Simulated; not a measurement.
# LuBi2O4Hg, PBE: a self-consistent calculation at fixed positions

Program: an electronic-structure code (development build), plane waves with its own PAW datasets. The cell is a slab in vacuum. It was generated, and needn't be a real material.

## Input

Lengths are in Å, energies in eV and positions fractional. Keys for the starting density, mixing and convergence are left out.

```yaml
crystal:
  lattice:
    - [3.951721, 0.0, 0.0]
    - [0.838229, -8.801567, 0.0]
    - [0.0, 0.0, 14.682505]
  atoms:
    - { symbol: Lu, position: [0.021713, 0.025587, 0.05942] }
    - { symbol: Bi, position: [0.533917, 0.690885, 0.184719] }
    - { symbol: Bi, position: [0.536714, 0.267918, 0.201108] }
    - { symbol: O, position: [0.536849, 0.855645, 0.05245] }
    - { symbol: O, position: [0.982087, 0.852116, 0.196779] }
    - { symbol: O, position: [0.532607, 0.132786, 0.058991] }
    - { symbol: O, position: [0.964313, 0.157817, 0.196785] }
    - { symbol: Hg, position: [0.954659, 0.495064, 0.070372] }
kpoints:
  mp_grid: { grid: [5, 2, 1], shift: [0.5, 0.5, 0.0] }
magnetization:
  spin_polarized: false
scf:
  occupations: { method: cold, width: 0.013 }
  lower_state_search: "off"
hamiltonian:
  pseudopotentials: { kind: paw }
  xc: pbe
basis:
  ecutwfc: 420
```

## Result

- Free energy: -55606.1784 eV per cell, -6950.7723 eV per atom (its zero depends on the PAW datasets)
- Energy extrapolated to zero smearing: -55606.1780 eV per cell
- Valence electrons: 99
- k-points at the start of the run: 5
- Spin: not polarised

Electrons near each atom are the smooth valence density's integral over a sphere (radii in Å: Lu 1.40, Bi 1.40, O 0.95, Hg 1.40). The spheres may overlap, only waves up to 11 Å⁻¹ are summed, and the values aren't ionic charges.

| Atom | Electrons |
|---|---|
| Lu 1 | 22.87 |
| Bi 2 | 12.60 |
| Bi 3 | 12.99 |
| O 4 | 5.47 |
| O 5 | 5.44 |
| O 6 | 5.63 |
| O 7 | 5.73 |
| Hg 8 | 18.53 |

Long-wave Fourier components of the smooth valence density, as its integral over the cell times exp(-iG·r), in electrons:

| h k l | d, Å | Re | Im |
|---|---|---|---|
| 0 0 1 | 14.682 | 65.7 | -59.7 |
| 0 1 0 | 8.802 | 12.3 | -4.95 |
| 0 1 1 | 7.549 | 8.34 | -6.36 |
| 0 1 -1 | 7.549 | 14.4 | 0.97 |
| 0 0 2 | 7.341 | 8.65 | -61.7 |
| 0 1 2 | 5.638 | 7.61 | -6.16 |
| 0 1 -2 | 5.638 | 11.1 | 5.80 |
| 0 0 3 | 4.894 | -10.2 | -28.1 |
| 0 2 0 | 4.401 | 11.3 | -10.0 |
| 0 1 3 | 4.277 | 7.51 | -9.12 |
| 0 1 -3 | 4.277 | 8.16 | 5.83 |
| 0 2 1 | 4.215 | 16.5 | -0.13 |
| 0 2 -1 | 4.215 | 28.6 | -13.9 |
| 1 0 0 | 3.934 | 14.2 | 9.82 |

This state isn't known to be the ground state.
